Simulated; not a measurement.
# SBeO4, PBE: a self-consistent calculation at fixed positions

Program: an electronic-structure code (development build), plane waves with its own PAW datasets. The cell is strained, with displaced atoms. It was generated, and needn't be a real material.

## Input

Lengths are in Å, energies in eV and positions fractional. Keys for the starting density, mixing and convergence are left out.

```yaml
crystal:
  lattice:
    - [0.039107, 4.318669, 0.035662]
    - [4.580645, 0.039107, -0.103086]
    - [2.389084, 2.151486, -3.479259]
  atoms:
    - { symbol: S, position: [0.999856, 0.998851, 0.003954] }
    - { symbol: Be, position: [0.755632, 0.248959, 0.501536] }
    - { symbol: O, position: [0.360267, 0.008793, 0.730621] }
    - { symbol: O, position: [0.003411, 0.115587, 0.255929] }
    - { symbol: O, position: [0.887965, 0.26329, 0.742609] }
    - { symbol: O, position: [0.73491, 0.635504, 0.267324] }
kpoints:
  mp_grid: { grid: [5, 5, 5], shift: [0.5, 0.5, 0.5] }
magnetization:
  spin_polarized: false
scf:
  occupations: { method: fermi_dirac }
  lower_state_search: "off"
hamiltonian:
  pseudopotentials: { kind: paw }
  xc: pbe
basis:
  ecutwfc: 420
```

## Result

- Free energy: -3264.9723 eV per cell, -544.1620 eV per atom (its zero depends on the PAW datasets)
- Energy extrapolated to zero smearing: -3264.9723 eV per cell
- Valence electrons: 32
- k-points at the start of the run: 63
- Spin: not polarised

Electrons near each atom are the smooth valence density's integral over a sphere (radii in Å: S 1.32, Be 1.31, O 0.95). The spheres may overlap, only waves up to 11 Å⁻¹ are summed, and the values aren't ionic charges.

| Atom | Electrons |
|---|---|
| S 1 | 9.66 |
| Be 2 | 5.60 |
| O 3 | 6.01 |
| O 4 | 5.92 |
| O 5 | 6.05 |
| O 6 | 6.00 |

Long-wave Fourier components of the smooth valence density, as the integral over the cell of the density times exp(-iG·r), in electrons:

| h k l | d, Å | Re | Im |
|---|---|---|---|
| 0 1 1 | 3.894 | 8.53 | 4.84 |
| 0 1 0 | 3.733 | 8.01 | -5.55 |
| 1 0 0 | 3.686 | 8.09 | 4.97 |
| 1 0 1 | 3.631 | 8.28 | -4.83 |
| 0 0 1 | 3.442 | 0.56 | -0.04 |
| 1 1 1 | 3.169 | 2.97 | 0.41 |
| 1 -1 0 | 3.112 | 3.04 | -0.15 |
| 1 -1 -1 | 2.360 | 0.93 | 11.1 |
| 1 1 2 | 2.354 | 1.44 | 10.8 |
| 1 1 0 | 2.310 | 1.26 | -10.7 |
| 0 2 1 | 2.288 | -6.03 | 0.56 |
| 1 -1 1 | 2.261 | 1.84 | -9.87 |
| 2 0 1 | 2.159 | -5.82 | -0.63 |
| 0 1 2 | 2.090 | -3.07 | 2.02 |

This state isn't known to be the ground state.
